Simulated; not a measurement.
# Cu2Ag2Se2Cd, PBE with spin-orbit coupling: a self-consistent calculation at fixed positions

Program: an electronic-structure code (development build), plane waves with its own PAW datasets. The cell is a crystal's, with a point defect. It was generated, and needn't be a real material.

## Input

Lengths are in Å, energies in eV and positions fractional. Keys for the starting density, mixing and convergence are left out.

```yaml
crystal:
  lattice:
    - [4.40733, -0.031855, 0.004242]
    - [-0.031584, 4.428517, -0.034255]
    - [0.006521, -0.053108, 6.841776]
  atoms:
    - { symbol: Cu, position: [0.250729, 0.746612, 0.104014], spin: 1, spin_axis: [0.00095, -0.00776, 0.99997] }
    - { symbol: Cu, position: [0.73872, 0.24428, 0.886081], spin: 1, spin_axis: [0.00095, -0.00776, 0.99997] }
    - { symbol: Ag, position: [0.24584, 0.256959, 0.458155] }
    - { symbol: Ag, position: [0.731446, 0.756943, 0.540271] }
    - { symbol: Se, position: [0.259635, 0.251539, 0.880346] }
    - { symbol: Se, position: [0.749279, 0.762833, 0.133883] }
    - { symbol: Cd, position: [0.214186, 0.714952, 0.650933] }
kpoints:
  mp_grid: { grid: [4, 4, 3], shift: [0.0, 0.5, 0.0] }
magnetization:
  noncollinear: true
  spin_orbit: true
scf:
  occupations: { method: fermi_dirac }
hamiltonian:
  pseudopotentials: { kind: paw_fr }
  xc: pbe
total_charge: 1
basis:
  ecutwfc: 420
```

## Result

- Free energy: -47641.3409 eV per cell, -6805.9058 eV per atom (its zero depends on the PAW datasets)
- Energy extrapolated to zero smearing: -47641.2929 eV per cell
- Valence electrons: 127
- k-points at the start of the run: 48
- Spin: spinor wavefunctions, with every site's spin moment under 0.01 μB

Electrons near each atom are the smooth valence density's integral over a sphere (radii in Å: Cu 1.40, Ag 1.40, Se 1.40, Cd 1.40). The spheres may overlap, only waves up to 11 Å⁻¹ are summed, and the values aren't ionic charges.

| Atom | Electrons |
|---|---|
| Cu 1 | 18.63 |
| Cu 2 | 18.63 |
| Ag 3 | 17.96 |
| Ag 4 | 18.23 |
| Se 5 | 15.27 |
| Se 6 | 15.09 |
| Cd 7 | 19.22 |

Long-wave Fourier components of the smooth valence density, as its integral over the cell times exp(-iG·r), in electrons:

| h k l | d, Å | Re | Im |
|---|---|---|---|
| 0 0 1 | 6.841 | 3.90 | 14.6 |
| 0 1 0 | 4.428 | -2.42 | 15.9 |
| 1 0 0 | 4.407 | 0.14 | -15.9 |
| 0 1 -1 | 3.744 | -15.4 | -6.26 |
| 1 0 1 | 3.708 | 0.07 | 8.38 |
| 1 0 -1 | 3.702 | -4.50 | 6.25 |
| 0 1 1 | 3.691 | 20.7 | -11.4 |
| 0 0 2 | 3.421 | 24.9 | -13.2 |
| 1 -1 0 | 3.146 | 4.65 | 3.17 |
| 1 1 0 | 3.101 | -6.07 | 8.68 |
| 1 -1 1 | 2.872 | -21.8 | -14.5 |
| 1 -1 -1 | 2.845 | -24.4 | 9.35 |
| 1 1 -1 | 2.835 | 28.8 | -11.0 |
| 1 1 1 | 2.814 | 18.7 | 10.5 |

This state isn't known to be the ground state.
